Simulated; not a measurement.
# Sr2S2I2, r2SCAN: a self-consistent calculation at fixed positions

Program: an electronic-structure code (development build), plane waves with its own PAW datasets. The cell is a known structure type with other elements put in, at an estimated volume. It was generated, and needn't be a real material.

## Input

Lengths are in Å, energies in eV and positions fractional. Keys for the starting density, mixing and convergence are left out.

```yaml
crystal:
  lattice:
    - [4.563522, 0.0, 0.0]
    - [0.0, 4.563522, 0.0]
    - [0.0, 0.0, 8.822182]
  atoms:
    - { symbol: Sr, position: [0.0, 0.5, 0.2] }
    - { symbol: Sr, position: [0.5, 0.0, 0.8] }
    - { symbol: S, position: [0.0, 0.0, 0.0] }
    - { symbol: S, position: [0.5, 0.5, 0.0] }
    - { symbol: I, position: [0.0, 0.5, 0.7] }
    - { symbol: I, position: [0.5, 0.0, 0.3] }
kpoints:
  mp_grid: { grid: [4, 4, 2], shift: [0.0, 0.0, 0.0] }
magnetization:
  spin_polarized: false
scf:
  occupations: { method: fermi_dirac, width: 0.0515 }
  lower_state_search: "off"
hamiltonian:
  pseudopotentials: { kind: paw }
  xc: r2scan
basis:
  ecutwfc: 500
```

## Result

- Free energy: -23985.8552 eV per cell, -3997.6425 eV per atom (its zero depends on the PAW datasets)
- Energy extrapolated to zero smearing: -23985.8186 eV per cell
- Valence electrons: 66
- k-points at the start of the run: 12
- Spin: not polarised

Electrons near each atom are the smooth valence density's integral over a sphere (radii in Å: Sr 1.40, S 1.32, I 1.40). The spheres may overlap, only waves up to 11 Å⁻¹ are summed, and the values aren't ionic charges.

| Atom | Electrons |
|---|---|
| Sr 1 | 8.07 |
| Sr 2 | 8.07 |
| S 3 | 5.22 |
| S 4 | 5.22 |
| I 5 | 15.16 |
| I 6 | 15.16 |

Long-wave Fourier components of the smooth valence density, as its integral over the cell times exp(-iG·r), in electrons:

| h k l | d, Å | Re | Im |
|---|---|---|---|
| 0 0 1 | 8.822 | 6.70 | 0.00 |
| 0 0 2 | 4.411 | -23.4 | 0.00 |
| 0 1 1 | 4.053 | 0.00 | -12.2 |
| 0 1 -1 | 4.053 | 0.00 | 12.2 |
| 1 0 1 | 4.053 | 0.00 | 12.2 |
| 1 0 -1 | 4.053 | 0.00 | -12.2 |
| 1 1 0 | 3.227 | -25.5 | 0.00 |
| 1 -1 0 | 3.227 | -25.5 | 0.00 |
| 0 1 2 | 3.172 | 0.00 | 18.4 |
| 0 1 -2 | 3.172 | 0.00 | -18.4 |
| 1 0 2 | 3.172 | 0.00 | -18.4 |
| 1 0 -2 | 3.172 | 0.00 | 18.4 |
| 1 1 1 | 3.030 | 8.78 | 0.00 |
| 1 1 -1 | 3.030 | 8.78 | 0.00 |

This state isn't known to be the ground state.
